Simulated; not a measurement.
# Ti12Os12, a composed functional: a self-consistent calculation at fixed positions

Program: an electronic-structure code (development build), plane waves with its own PAW datasets. The cell is a slab in vacuum. It was generated, and needn't be a real material.

## Input

Lengths are in Å, energies in eV and positions fractional. Keys for the starting density, mixing and convergence are left out.

```yaml
crystal:
  lattice:
    - [3.102859, 0.0, 0.0]
    - [-0.070418, -3.081815, 0.0]
    - [0.0, 0.0, 46.489587]
  atoms:
    - { symbol: Ti, position: [0.498275, 0.506224, 0.051473] }
    - { symbol: Ti, position: [0.444492, 0.468467, 0.115238] }
    - { symbol: Ti, position: [0.478401, 0.468647, 0.182838] }
    - { symbol: Ti, position: [0.550489, 0.546599, 0.241394] }
    - { symbol: Ti, position: [0.565981, 0.493309, 0.307688] }
    - { symbol: Ti, position: [0.559881, 0.55141, 0.369735] }
    - { symbol: Ti, position: [0.551886, 0.50352, 0.437291] }
    - { symbol: Ti, position: [0.577928, 0.510322, 0.501639] }
    - { symbol: Ti, position: [0.555956, 0.528963, 0.568359] }
    - { symbol: Ti, position: [0.62083, 0.477159, 0.630311] }
    - { symbol: Ti, position: [0.681888, 0.500846, 0.704259] }
    - { symbol: Ti, position: [0.647692, 0.528943, 0.764902] }
    - { symbol: Os, position: [0.005569, 0.049491, 0.018544] }
    - { symbol: Os, position: [0.039714, 0.08212, 0.080676] }
    - { symbol: Os, position: [0.0249, 0.981148, 0.146836] }
    - { symbol: Os, position: [0.050806, 0.981828, 0.207451] }
    - { symbol: Os, position: [0.120567, 0.028727, 0.274753] }
    - { symbol: Os, position: [0.070518, 0.024875, 0.344804] }
    - { symbol: Os, position: [0.106846, 0.03038, 0.406094] }
    - { symbol: Os, position: [0.074109, 0.980971, 0.469959] }
    - { symbol: Os, position: [0.066309, 0.033249, 0.538601] }
    - { symbol: Os, position: [0.111226, 0.034866, 0.600651] }
    - { symbol: Os, position: [0.153097, 0.944134, 0.669603] }
    - { symbol: Os, position: [0.118374, 0.029989, 0.72901] }
kpoints:
  mp_grid: { grid: [6, 6, 1], shift: [0.5, 0.5, 0.0] }
magnetization:
  spin_polarized: false
scf:
  occupations: { method: fermi_dirac }
  lower_state_search: "off"
hamiltonian:
  pseudopotentials: { kind: paw }
  xc: { exchange: r2scan, correlation: pbesol }
basis:
  ecutwfc: 500
```

## Result

- Free energy: -167028.8048 eV per cell, -6959.5335 eV per atom (its zero depends on the PAW datasets)
- Energy extrapolated to zero smearing: -167028.6658 eV per cell
- Valence electrons: 336
- k-points at the start of the run: 18
- Spin: not polarised

Electrons near each atom are the smooth valence density's integral over a sphere (radii in Å: Ti 1.40, Os 1.40). The spheres may overlap, only waves up to 11 Å⁻¹ are summed, and the values aren't ionic charges.

| Atom | Electrons |
|---|---|
| Ti 1 | 11.53 |
| Ti 2 | 11.48 |
| Ti 3 | 11.75 |
| Ti 4 | 11.33 |
| Ti 5 | 11.19 |
| Ti 6 | 11.62 |
| Ti 7 | 11.42 |
| Ti 8 | 11.20 |
| Ti 9 | 11.50 |
| Ti 10 | 11.26 |
| Ti 11 | 11.77 |
| Ti 12 | 10.78 |
| Os 13 | 14.72 |
| Os 14 | 15.23 |
| Os 15 | 15.06 |
| Os 16 | 15.38 |
| Os 17 | 15.02 |
| Os 18 | 15.23 |
| Os 19 | 15.06 |
| Os 20 | 15.08 |
| Os 21 | 15.05 |
| Os 22 | 15.19 |
| Os 23 | 14.87 |
| Os 24 | 15.28 |

Long-wave Fourier components of the smooth valence density, as its integral over the cell times exp(-iG·r), in electrons:

| h k l | d, Å | Re | Im |
|---|---|---|---|
| 0 0 1 | 46.490 | -65.8 | -57.4 |
| 0 0 2 | 23.245 | -12.1 | -66.7 |
| 0 0 3 | 15.496 | 18.5 | -35.9 |
| 0 0 4 | 11.622 | 11.1 | -2.69 |
| 0 0 5 | 9.298 | -4.43 | -0.19 |
| 0 0 6 | 7.748 | -13.0 | -24.7 |
| 0 0 7 | 6.641 | 5.44 | -22.2 |
| 0 0 8 | 5.811 | 2.97 | 2.69 |
| 0 0 9 | 5.165 | -3.91 | -5.86 |
| 0 0 10 | 4.649 | -3.52 | -3.06 |
| 0 0 11 | 4.226 | 6.10 | -7.97 |
| 0 0 12 | 3.874 | -3.91 | -12.9 |
| 0 0 13 | 3.576 | -1.18 | 1.29 |
| 0 0 14 | 3.321 | 6.62 | 8.69 |

This state isn't known to be the ground state.
